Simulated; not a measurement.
# GaAs2S6K2, a composed functional: a self-consistent calculation at fixed positions

Program: an electronic-structure code (development build), plane waves with its own PAW datasets. The cell is a known structure type with other elements put in, at an estimated volume. It was generated, and needn't be a real material.

## Input

Lengths are in Å, energies in eV and positions fractional. Keys for the starting density, mixing and convergence are left out.

```yaml
crystal:
  lattice:
    - [3.334026, 5.7747, 0.0]
    - [-3.334026, 5.7747, 0.0]
    - [0.0, 0.0, 7.151503]
  atoms:
    - { symbol: Ga, position: [0.0, 0.0, 0.0] }
    - { symbol: As, position: [0.3333, 0.3334, 0.0665] }
    - { symbol: As, position: [0.6667, 0.6666, 0.9335] }
    - { symbol: S, position: [0.1163, 0.2205, 0.2262] }
    - { symbol: S, position: [0.6632, 0.1163, 0.2262] }
    - { symbol: S, position: [0.2205, 0.6632, 0.2262] }
    - { symbol: S, position: [0.8837, 0.7795, 0.7738] }
    - { symbol: S, position: [0.3368, 0.8837, 0.7738] }
    - { symbol: S, position: [0.7795, 0.3368, 0.7738] }
    - { symbol: K, position: [0.3333, 0.3334, 0.6033] }
    - { symbol: K, position: [0.6667, 0.6666, 0.3967] }
kpoints:
  mp_grid: { grid: [3, 3, 3], shift: [0.0, 0.0, 0.5] }
magnetization:
  spin_polarized: false
scf:
  occupations: { method: fermi_dirac, width: 0.012 }
  lower_state_search: "off"
hamiltonian:
  pseudopotentials: { kind: paw }
  xc: { exchange: { slater: 0.11, rpbe: 0.89 }, correlation: lyp }
basis:
  ecutwfc: 420
```

## Result

- Free energy: -21955.4005 eV per cell, -1995.9455 eV per atom (its zero depends on the PAW datasets)
- Energy extrapolated to zero smearing: -21955.3959 eV per cell
- Valence electrons: 97
- k-points at the start of the run: 14
- Spin: not polarised

Electrons near each atom are the smooth valence density's integral over a sphere (radii in Å: Ga 1.40, As 1.40, S 1.32, K 1.40). The spheres may overlap, only waves up to 11 Å⁻¹ are summed, and the values aren't ionic charges.

| Atom | Electrons |
|---|---|
| Ga 1 | 11.85 |
| As 2 | 14.21 |
| As 3 | 14.21 |
| S 4 | 5.32 |
| S 5 | 5.32 |
| S 6 | 5.32 |
| S 7 | 5.32 |
| S 8 | 5.32 |
| S 9 | 5.32 |
| K 10 | 7.84 |
| K 11 | 7.84 |

Long-wave Fourier components of the smooth valence density, as its integral over the cell times exp(-iG·r), in electrons:

| h k l | d, Å | Re | Im |
|---|---|---|---|
| 0 0 1 | 7.152 | 29.1 | 0.00 |
| 0 1 0 | 5.775 | -5.09 | 0.00 |
| 1 0 0 | 5.775 | -5.06 | 0.00 |
| 1 1 0 | 5.775 | -5.06 | 0.00 |
| 0 1 1 | 4.493 | -2.77 | 0.00 |
| 0 1 -1 | 4.493 | 13.5 | 0.00 |
| 1 0 1 | 4.493 | -2.77 | 0.00 |
| 1 0 -1 | 4.493 | 13.5 | 0.00 |
| 1 1 1 | 4.493 | 13.5 | 0.00 |
| 1 1 -1 | 4.493 | -2.77 | 0.00 |
| 0 0 2 | 3.576 | 8.25 | 0.00 |
| 1 -1 0 | 3.334 | 34.7 | 0.00 |
| 1 2 0 | 3.334 | 34.7 | 0.00 |
| 2 1 0 | 3.334 | 34.7 | 0.00 |

This state isn't known to be the ground state.
